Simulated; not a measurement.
# Pb2Br2F2, CAM-B3LYP: a self-consistent calculation at fixed positions

Program: an electronic-structure code (development build), plane waves with its own PAW datasets. The cell is strained, with displaced atoms. It was generated, and needn't be a real material.

## Input

Lengths are in Å, energies in eV and positions fractional. Keys for the starting density, mixing and convergence are left out.

```yaml
crystal:
  lattice:
    - [4.197628, -0.00344, 0.009079]
    - [-0.00344, 4.177791, 0.033597]
    - [0.016486, 0.061005, 7.695792]
  atoms:
    - { symbol: Pb, position: [0.973271, 0.540006, 0.185925] }
    - { symbol: Pb, position: [0.472302, 0.076674, 0.856301] }
    - { symbol: Br, position: [0.067636, 0.516644, 0.642575] }
    - { symbol: Br, position: [0.469991, 0.039261, 0.380166] }
    - { symbol: F, position: [0.484982, 0.522764, 0.997434] }
    - { symbol: F, position: [0.024543, 0.956853, 0.972632] }
kpoints:
  mp_grid: { grid: [3, 3, 1], shift: [0, 0, 0] }
magnetization:
  spin_polarized: false
scf:
  occupations: { method: methfessel_paxton, width: 0.0987 }
hamiltonian:
  pseudopotentials: { kind: paw }
  xc: cam_b3lyp
basis:
  ecutwfc: 420
```

## Result

The hybrid ran on the mesh above. Its free energy and density were then corrected to a 4×4×3 mesh, by adding the change that a BLYP run showed between the two meshes.

- Free energy: -31099.4327 eV per cell, -5183.2388 eV per atom (its zero depends on the PAW datasets)
- Valence electrons: 56
- k-points at the start of the run: 5
- Spin: not polarised

Electrons near each atom are the smooth valence density's integral over a sphere (radii in Å: Pb 1.40, Br 1.40, F 0.96). The spheres may overlap, only waves up to 11 Å⁻¹ are summed, and the values aren't ionic charges.

| Atom | Electrons |
|---|---|
| Pb 1 | 11.69 |
| Pb 2 | 11.91 |
| Br 3 | 6.12 |
| Br 4 | 6.07 |
| F 5 | 6.76 |
| F 6 | 6.77 |

Long-wave Fourier components of the smooth valence density, as its integral over the cell times exp(-iG·r), in electrons:

| h k l | d, Å | Re | Im |
|---|---|---|---|
| 0 0 1 | 7.695 | 17.4 | 0.33 |
| 1 0 0 | 4.198 | -0.40 | -4.28 |
| 0 1 0 | 4.177 | -1.05 | -0.14 |
| 0 0 2 | 3.848 | 2.57 | 4.66 |
| 0 1 1 | 3.696 | 4.91 | 10.5 |
| 1 0 1 | 3.692 | 1.87 | -8.71 |
| 1 0 -1 | 3.678 | -5.03 | 8.14 |
| 0 1 -1 | 3.647 | -2.93 | -7.93 |
| 1 -1 0 | 2.963 | -7.50 | -8.65 |
| 1 1 0 | 2.958 | -8.60 | 4.81 |
| 0 1 2 | 2.853 | 8.34 | 19.3 |
| 1 0 2 | 2.842 | -2.46 | -16.6 |
| 1 0 -2 | 2.830 | -5.84 | 13.3 |
| 0 1 -2 | 2.808 | -1.25 | -15.7 |

This state isn't known to be the ground state.
